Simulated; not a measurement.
# Br6Cu3LuBa2, PBE: a self-consistent calculation at fixed positions

Program: an electronic-structure code (development build), plane waves with its own PAW datasets. The cell is a known structure type with other elements put in, at an estimated volume. It was generated, and needn't be a real material.

## Input

Lengths are in Å, energies in eV and positions fractional. Keys for the starting density, mixing and convergence are left out.

```yaml
crystal:
  lattice:
    - [4.638745, 0.0, 0.0]
    - [0.0, 4.638745, 0.0]
    - [0.0, 0.0, 14.304378]
  atoms:
    - { symbol: Br, position: [0.0, 0.0, 0.1521] }
    - { symbol: Br, position: [0.0, 0.0, 0.8479] }
    - { symbol: Cu, position: [0.0, 0.0, 0.3636] }
    - { symbol: Cu, position: [0.0, 0.0, 0.6364] }
    - { symbol: Lu, position: [0.5, 0.5, 0.5] }
    - { symbol: Ba, position: [0.5, 0.5, 0.1957] }
    - { symbol: Ba, position: [0.5, 0.5, 0.8043] }
    - { symbol: Cu, position: [0.0, 0.0, 0.0] }
    - { symbol: Br, position: [0.0, 0.5, 0.3816] }
    - { symbol: Br, position: [0.5, 0.0, 0.3816] }
    - { symbol: Br, position: [0.0, 0.5, 0.6184] }
    - { symbol: Br, position: [0.5, 0.0, 0.6184] }
kpoints:
  mp_grid: { grid: [4, 4, 2], shift: [0.5, 0.5, 0.0] }
magnetization:
  spin_polarized: false
scf:
  occupations: { method: fermi_dirac }
  lower_state_search: "off"
hamiltonian:
  pseudopotentials: { kind: paw }
  xc: pbe
basis:
  ecutwfc: 420
```

## Result

- Free energy: -63211.8356 eV per cell, -5267.6530 eV per atom (its zero depends on the PAW datasets)
- Energy extrapolated to zero smearing: -63211.7174 eV per cell
- Valence electrons: 144
- k-points at the start of the run: 6
- Spin: not polarised

Electrons near each atom are the smooth valence density's integral over a sphere (radii in Å: Br 1.40, Cu 1.40, Lu 1.40, Ba 1.40). The spheres may overlap, only waves up to 11 Å⁻¹ are summed, and the values aren't ionic charges.

| Atom | Electrons |
|---|---|
| Br 1 | 6.25 |
| Br 2 | 6.25 |
| Cu 3 | 18.93 |
| Cu 4 | 18.93 |
| Lu 5 | 22.94 |
| Ba 6 | 7.36 |
| Ba 7 | 7.36 |
| Cu 8 | 18.72 |
| Br 9 | 6.34 |
| Br 10 | 6.34 |
| Br 11 | 6.34 |
| Br 12 | 6.34 |

Long-wave Fourier components of the smooth valence density, as its integral over the cell times exp(-iG·r), in electrons:

| h k l | d, Å | Re | Im |
|---|---|---|---|
| 0 0 1 | 14.304 | -35.9 | 0.00 |
| 0 0 2 | 7.152 | 21.7 | 0.00 |
| 0 0 3 | 4.768 | 16.7 | 0.00 |
| 0 1 0 | 4.639 | 27.3 | 0.00 |
| 1 0 0 | 4.639 | 27.3 | 0.00 |
| 0 1 1 | 4.412 | 16.7 | 0.00 |
| 0 1 -1 | 4.412 | 16.7 | 0.00 |
| 1 0 1 | 4.412 | 16.7 | 0.00 |
| 1 0 -1 | 4.412 | 16.7 | 0.00 |
| 0 1 2 | 3.892 | -3.13 | 0.00 |
| 0 1 -2 | 3.892 | -3.13 | 0.00 |
| 1 0 2 | 3.892 | -3.13 | 0.00 |
| 1 0 -2 | 3.892 | -3.13 | 0.00 |
| 0 0 4 | 3.576 | -13.9 | 0.00 |

This state isn't known to be the ground state.
